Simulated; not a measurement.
# AlICu2, PBE with spin-orbit coupling: a self-consistent calculation at fixed positions

Program: an electronic-structure code (development build), plane waves with its own PAW datasets. The cell is a known structure type with other elements put in, then strained and with its atoms displaced. It was generated, and needn't be a real material.

## Input

Lengths are in Å, energies in eV and positions fractional. Keys for the starting density, mixing and convergence are left out.

```yaml
crystal:
  lattice:
    - [-0.077908, 3.258492, 3.338717]
    - [3.472374, -0.125799, 3.386608]
    - [3.417528, 3.251537, -0.070953]
  atoms:
    - { symbol: Al, position: [0.991171, 0.007496, 0.016203] }
    - { symbol: I, position: [0.489719, 0.534844, 0.482997] }
    - { symbol: Cu, position: [0.232313, 0.266624, 0.230759] }
    - { symbol: Cu, position: [0.757729, 0.756062, 0.752725] }
kpoints:
  mp_grid: { grid: [5, 5, 5], shift: [0.0, 0.0, 0.5] }
magnetization:
  noncollinear: true
  spin_orbit: true
scf:
  occupations: { method: fermi_dirac, width: 0.093 }
hamiltonian:
  pseudopotentials: { kind: paw_fr }
  xc: pbe
basis:
  ecutwfc: 420
```

## Result

- Free energy: -21302.0313 eV per cell, -5325.5078 eV per atom (its zero depends on the PAW datasets)
- Energy extrapolated to zero smearing: -21302.0094 eV per cell
- Valence electrons: 58
- k-points at the start of the run: 63
- Spin: spinor wavefunctions, with every site's spin moment under 0.01 μB

Electrons near each atom are the smooth valence density's integral over a sphere (radii in Å: Al 1.40, I 1.40, Cu 1.40). The spheres may overlap, only waves up to 11 Å⁻¹ are summed, and the values aren't ionic charges.

| Atom | Electrons |
|---|---|
| Al 1 | 1.77 |
| I 2 | 14.97 |
| Cu 3 | 18.28 |
| Cu 4 | 18.29 |

Long-wave Fourier components of the smooth valence density, as its integral over the cell times exp(-iG·r), in electrons:

| h k l | d, Å | Re | Im |
|---|---|---|---|
| 0 1 0 | 4.013 | -11.9 | 2.69 |
| 1 0 0 | 3.934 | -8.49 | -0.64 |
| 0 0 1 | 3.927 | -8.81 | -1.29 |
| 1 1 1 | 3.816 | -14.6 | 0.42 |
| 0 1 1 | 3.482 | -18.9 | -0.79 |
| 1 1 0 | 3.397 | -18.9 | -0.47 |
| 1 0 1 | 3.314 | -18.5 | -0.69 |
| 1 -1 0 | 2.449 | 33.9 | 4.99 |
| 1 0 -1 | 2.441 | 34.4 | -0.89 |
| 1 2 1 | 2.422 | 33.8 | -3.70 |
| 0 1 -1 | 2.416 | 33.4 | -5.79 |
| 1 1 2 | 2.355 | 33.0 | 2.08 |
| 2 1 1 | 2.331 | 32.7 | 1.21 |
| 0 2 1 | 2.111 | -6.70 | 2.26 |

This state isn't known to be the ground state.
